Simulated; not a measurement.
# CH4, a composed functional: a self-consistent calculation at fixed positions

Program: an electronic-structure code (development build), plane waves with its own PAW datasets. The system is an isolated atom, molecule or cluster in a periodic box.

## Input

Lengths are in Å, energies in eV and positions fractional. Keys for the starting density, mixing and convergence are left out.

```yaml
crystal:
  lattice:
    - [9.352241, 0.0, 0.0]
    - [0.0, 9.415941, 0.0]
    - [0.0, 0.0, 9.574722]
  atoms:
    - { symbol: C, position: [0.51333339, 0.500321359, 0.515859045], spin: 1.0 }
    - { symbol: H, position: [0.516939168, 0.467926283, 0.411192023] }
    - { symbol: H, position: [0.535305526, 0.425544276, 0.588807977] }
    - { symbol: H, position: [0.406382361, 0.536933701, 0.536484561] }
    - { symbol: H, position: [0.593617639, 0.574455724, 0.535283715] }
kpoints:
  mp_grid: { grid: [1, 1, 1], shift: [0.0, 0.0, 0.0] }
magnetization:
  spin_polarized: true
scf:
  occupations: { method: fermi_dirac }
hamiltonian:
  pseudopotentials: { kind: paw }
  xc: { exchange: { slater: 0.73, rpbe: 0.27 }, correlation: pbesol }
basis:
  ecutwfc: 420
total_charge: 1
```

## Result

- Free energy: -293.2390 eV per cell, -58.6478 eV per atom (its zero depends on the PAW datasets)
- Energy extrapolated to zero smearing: -293.2336 eV per cell
- Valence electrons: 7
- k-points at the start of the run: 1
- Spin: collinear
- Total spin moment of the cell: about 1.0 μB

Electrons near each atom are the smooth valence density's integral over a sphere (radii in Å: C 1.06, H 0.66). The spheres may overlap, only waves up to 11 Å⁻¹ are summed, and the values aren't ionic charges. The spin moments are the program's own, from other spheres that don't overlap.

| Atom | Electrons | Spin moment, μB |
|---|---|---|
| C 1 | 4.57 | 0.12 |
| H 2 | 0.83 | 0.05 |
| H 3 | 0.86 | 0.07 |
| H 4 | 0.78 | 0.07 |
| H 5 | 0.83 | 0.06 |

Long-wave Fourier components of the smooth valence density, as its integral over the cell times exp(-iG·r), in electrons:

| h k l | d, Å | Re | Im |
|---|---|---|---|
| 0 0 1 | 9.575 | -6.43 | 0.69 |
| 0 1 0 | 9.416 | -6.54 | 0.03 |
| 1 0 0 | 9.352 | -6.42 | 0.55 |
| 0 1 1 | 6.713 | 6.03 | -0.69 |
| 0 1 -1 | 6.713 | 6.01 | 0.55 |
| 1 0 1 | 6.690 | 5.83 | -1.11 |
| 1 0 -1 | 6.690 | 5.97 | 0.11 |
| 1 1 0 | 6.635 | 5.98 | -0.46 |
| 1 -1 0 | 6.635 | 6.03 | -0.52 |
| 1 1 1 | 5.454 | -5.46 | 1.01 |
| 1 1 -1 | 5.454 | -5.54 | -0.10 |
| 1 -1 1 | 5.454 | -5.48 | 0.96 |
| 1 -1 -1 | 5.454 | -5.63 | -0.11 |
| 0 0 2 | 4.787 | 4.99 | -1.18 |

This state isn't known to be the ground state.
